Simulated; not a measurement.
# O6Nd2Al2, PBE +U: a self-consistent calculation at fixed positions

Program: an electronic-structure code (development build), plane waves with its own PAW datasets. The cell is strained, with displaced atoms. It was generated, and needn't be a real material.

## Input

Lengths are in Å, energies in eV and positions fractional. Keys for the starting density, mixing and convergence are left out.

```yaml
crystal:
  lattice:
    - [2.532848, 1.596411, 4.332421]
    - [-2.669606, 1.578332, 4.423131]
    - [-0.084036, -2.962068, 4.302111]
  atoms:
    - { symbol: O, position: [0.818079, 0.696327, 0.246786] }
    - { symbol: O, position: [0.220682, 0.809896, 0.706021] }
    - { symbol: O, position: [0.70415, 0.242982, 0.798987] }
    - { symbol: O, position: [0.184854, 0.311152, 0.771599] }
    - { symbol: O, position: [0.744211, 0.200183, 0.302903] }
    - { symbol: O, position: [0.266779, 0.750799, 0.216481] }
    - { symbol: Nd, position: [0.23703, 0.263427, 0.257409] }
    - { symbol: Nd, position: [0.751476, 0.755387, 0.738911] }
    - { symbol: Al, position: [0.007094, 0.994023, 0.994966] }
    - { symbol: Al, position: [0.512105, 0.500667, 0.490111] }
kpoints:
  mp_grid: { grid: [4, 4, 4], shift: [0.0, 0.0, 0.0] }
magnetization:
  spin_polarized: true
scf:
  occupations: { method: fermi_dirac }
hamiltonian:
  pseudopotentials: { kind: paw }
  xc: pbe
  hubbard: { projectors: atomic, sites: [{ species: Nd, l: f, u_eff: 5.03 }] }
basis:
  ecutwfc: 420
```

## Result

- Free energy: -19156.2899 eV per cell, -1915.6290 eV per atom (its zero depends on the PAW datasets)
- Energy extrapolated to zero smearing: -19156.2899 eV per cell
- Valence electrons: 70
- k-points at the start of the run: 36
- Spin: collinear
- Total spin moment of the cell: about 6.0 μB

Electrons near each atom are the smooth valence density's integral over a sphere (radii in Å: O 0.95, Nd 1.40, Al 1.40). The spheres may overlap, only waves up to 11 Å⁻¹ are summed, and the values aren't ionic charges. The spin moments are the program's own, from other spheres that don't overlap.

| Atom | Electrons | Spin moment, μB |
|---|---|---|
| O 1 | 5.86 | -0.01 |
| O 2 | 5.84 | -0.01 |
| O 3 | 5.86 | -0.01 |
| O 4 | 5.81 | -0.01 |
| O 5 | 5.84 | -0.01 |
| O 6 | 5.87 | -0.01 |
| Nd 7 | 11.56 | 2.85 |
| Nd 8 | 11.53 | 2.87 |
| Al 9 | 4.74 | 0.00 |
| Al 10 | 3.94 | 0.00 |

Long-wave Fourier components of the smooth valence density, as its integral over the cell times exp(-iG·r), in electrons:

| h k l | d, Å | Re | Im |
|---|---|---|---|
| 1 1 1 | 4.349 | 0.55 | 0.06 |
| 0 1 0 | 4.315 | -0.35 | 0.03 |
| 1 0 0 | 4.261 | 3.88 | -0.10 |
| 0 0 1 | 4.251 | -0.68 | -0.12 |
| 1 1 0 | 3.790 | -5.15 | 2.52 |
| 0 1 1 | 3.744 | -5.61 | 0.49 |
| 1 0 1 | 3.626 | -5.57 | -1.09 |
| 1 2 1 | 2.701 | 4.42 | 0.68 |
| 2 1 1 | 2.630 | 3.79 | 1.06 |
| 1 0 -1 | 2.628 | 3.40 | -0.24 |
| 0 1 -1 | 2.610 | 1.91 | -1.59 |
| 1 1 2 | 2.610 | 3.60 | -1.47 |
| 1 -1 0 | 2.600 | 1.35 | -0.63 |
| 2 2 1 | 2.296 | -0.02 | 0.03 |

This state isn't known to be the ground state. An open f shell has many self-consistent states, and a run often ends in a higher one.
